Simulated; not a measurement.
# Mo2Se4, BLYP: a self-consistent calculation at fixed positions

Program: an electronic-structure code (development build), plane waves with its own PAW datasets. The cell is a known structure type with other elements put in, at an estimated volume. It was generated, and needn't be a real material.

## Input

Lengths are in Å, energies in eV and positions fractional. Keys for the starting density, mixing and convergence are left out.

```yaml
crystal:
  lattice:
    - [3.257761, 0.0, 0.0]
    - [-1.628881, 2.821308, 0.0]
    - [0.0, 0.0, 12.864285]
  atoms:
    - { symbol: Mo, position: [0.33333, 0.66667, 0.25] }
    - { symbol: Mo, position: [0.66666, 0.33333, 0.75] }
    - { symbol: Se, position: [0.33333, 0.66667, 0.6211] }
    - { symbol: Se, position: [0.66666, 0.33333, 0.1211] }
    - { symbol: Se, position: [0.33333, 0.66667, 0.8789] }
    - { symbol: Se, position: [0.66667, 0.33334, 0.3789] }
kpoints:
  mp_grid: { grid: [6, 6, 2], shift: [0.0, 0.0, 0.0] }
magnetization:
  spin_polarized: false
scf:
  occupations: { method: methfessel_paxton, width: 0.0159 }
  lower_state_search: "off"
hamiltonian:
  pseudopotentials: { kind: paw }
  xc: blyp
basis:
  ecutwfc: 420
```

## Result

- Free energy: -31861.9450 eV per cell, -5310.3242 eV per atom (its zero depends on the PAW datasets)
- Energy extrapolated to zero smearing: -31861.9450 eV per cell
- Valence electrons: 92
- k-points at the start of the run: 14
- Spin: not polarised

Electrons near each atom are the smooth valence density's integral over a sphere (radii in Å: Mo 1.40, Se 1.40). The spheres may overlap, only waves up to 11 Å⁻¹ are summed, and the values aren't ionic charges.

| Atom | Electrons |
|---|---|
| Mo 1 | 12.92 |
| Mo 2 | 12.92 |
| Se 3 | 15.28 |
| Se 4 | 15.28 |
| Se 5 | 15.28 |
| Se 6 | 15.28 |

Long-wave Fourier components of the smooth valence density, as its integral over the cell times exp(-iG·r), in electrons:

| h k l | d, Å | Re | Im |
|---|---|---|---|
| 0 0 2 | 6.432 | -21.3 | 0.00 |
| 0 0 4 | 3.216 | -28.7 | 0.00 |
| 1 0 0 | 2.821 | -28.2 | 0.00 |
| 0 1 0 | 2.821 | -28.2 | 0.00 |
| 1 -1 0 | 2.821 | -28.2 | 0.00 |
| 0 1 1 | 2.756 | -12.4 | 0.00 |
| 0 1 -1 | 2.756 | 12.4 | 0.00 |
| 1 0 1 | 2.756 | 12.4 | 0.00 |
| 1 0 -1 | 2.756 | -12.4 | 0.00 |
| 1 -1 1 | 2.756 | -12.4 | 0.00 |
| 1 -1 -1 | 2.756 | 12.4 | 0.00 |
| 0 1 2 | 2.584 | 5.48 | 0.00 |
| 0 1 -2 | 2.584 | 5.48 | 0.00 |
| 1 0 2 | 2.584 | 5.48 | 0.00 |

This state isn't known to be the ground state.
